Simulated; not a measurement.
# C3H4F4, B3LYP: a self-consistent calculation at fixed positions

Program: an electronic-structure code (development build), plane waves with its own PAW datasets. The system is an isolated atom, molecule or cluster in a periodic box.

## Input

Lengths are in Å, energies in eV and positions fractional. Keys for the starting density, mixing and convergence are left out.

```yaml
crystal:
  lattice:
    - [13.511608, 0.0, 0.0]
    - [0.0, 13.570784, 0.0]
    - [0.0, 0.0, 14.988584]
  atoms:
    - { symbol: C, position: [0.523027284, 0.467040924, 0.410406112] }
    - { symbol: C, position: [0.475198432, 0.511259075, 0.492868536] }
    - { symbol: C, position: [0.545489343, 0.501968137, 0.572903483] }
    - { symbol: H, position: [0.543675882, 0.391819241, 0.423605475] }
    - { symbol: F, position: [0.60601602, 0.517441239, 0.391395001] }
    - { symbol: H, position: [0.475128913, 0.474085753, 0.354756288] }
    - { symbol: F, position: [0.393535286, 0.462169302, 0.509727536] }
    - { symbol: F, position: [0.454810056, 0.608180759, 0.476980338] }
    - { symbol: F, position: [0.496389555, 0.526947877, 0.645243712] }
    - { symbol: H, position: [0.606464714, 0.547572838, 0.562296499] }
    - { symbol: H, position: [0.568749454, 0.429301594, 0.575943242] }
kpoints:
  mp_grid: { grid: [1, 1, 1], shift: [0, 0, 0] }
magnetization:
  spin_polarized: false
scf:
  occupations: { method: gaussian, width: 0.0211 }
hamiltonian:
  pseudopotentials: { kind: paw }
  xc: b3lyp
basis:
  ecutwfc: 420
```

## Result

- Free energy: -4062.2160 eV per cell, -369.2924 eV per atom (its zero depends on the PAW datasets)
- Valence electrons: 44
- k-points at the start of the run: 1
- Spin: not polarised

Electrons near each atom are the smooth valence density's integral over a sphere (radii in Å: C 1.06, H 0.66, F 0.96). The spheres may overlap, only waves up to 11 Å⁻¹ are summed, and the values aren't ionic charges.

| Atom | Electrons |
|---|---|
| C 1 | 5.08 |
| C 2 | 5.46 |
| C 3 | 5.24 |
| H 4 | 0.91 |
| F 5 | 6.89 |
| H 6 | 0.93 |
| F 7 | 6.92 |
| F 8 | 6.86 |
| F 9 | 6.91 |
| H 10 | 0.95 |
| H 11 | 0.97 |

Long-wave Fourier components of the smooth valence density, as its integral over the cell times exp(-iG·r), in electrons:

| h k l | d, Å | Re | Im |
|---|---|---|---|
| 0 0 1 | 14.989 | -37.3 | -0.35 |
| 0 1 0 | 13.571 | -40.8 | 3.42 |
| 1 0 0 | 13.512 | -39.3 | -0.02 |
| 0 1 1 | 10.060 | 33.9 | -2.88 |
| 0 1 -1 | 10.060 | 34.8 | -3.06 |
| 1 0 1 | 10.036 | 35.4 | 0.74 |
| 1 0 -1 | 10.036 | 30.9 | 1.59 |
| 1 1 0 | 9.575 | 36.4 | -3.78 |
| 1 -1 0 | 9.575 | 36.3 | 3.02 |
| 1 1 1 | 8.069 | -32.3 | 2.90 |
| 1 1 -1 | 8.069 | -28.8 | 1.60 |
| 1 -1 1 | 8.069 | -33.2 | -3.03 |
| 1 -1 -1 | 8.069 | -27.6 | -4.40 |
| 0 0 2 | 7.494 | 21.5 | 2.17 |

This state isn't known to be the ground state.
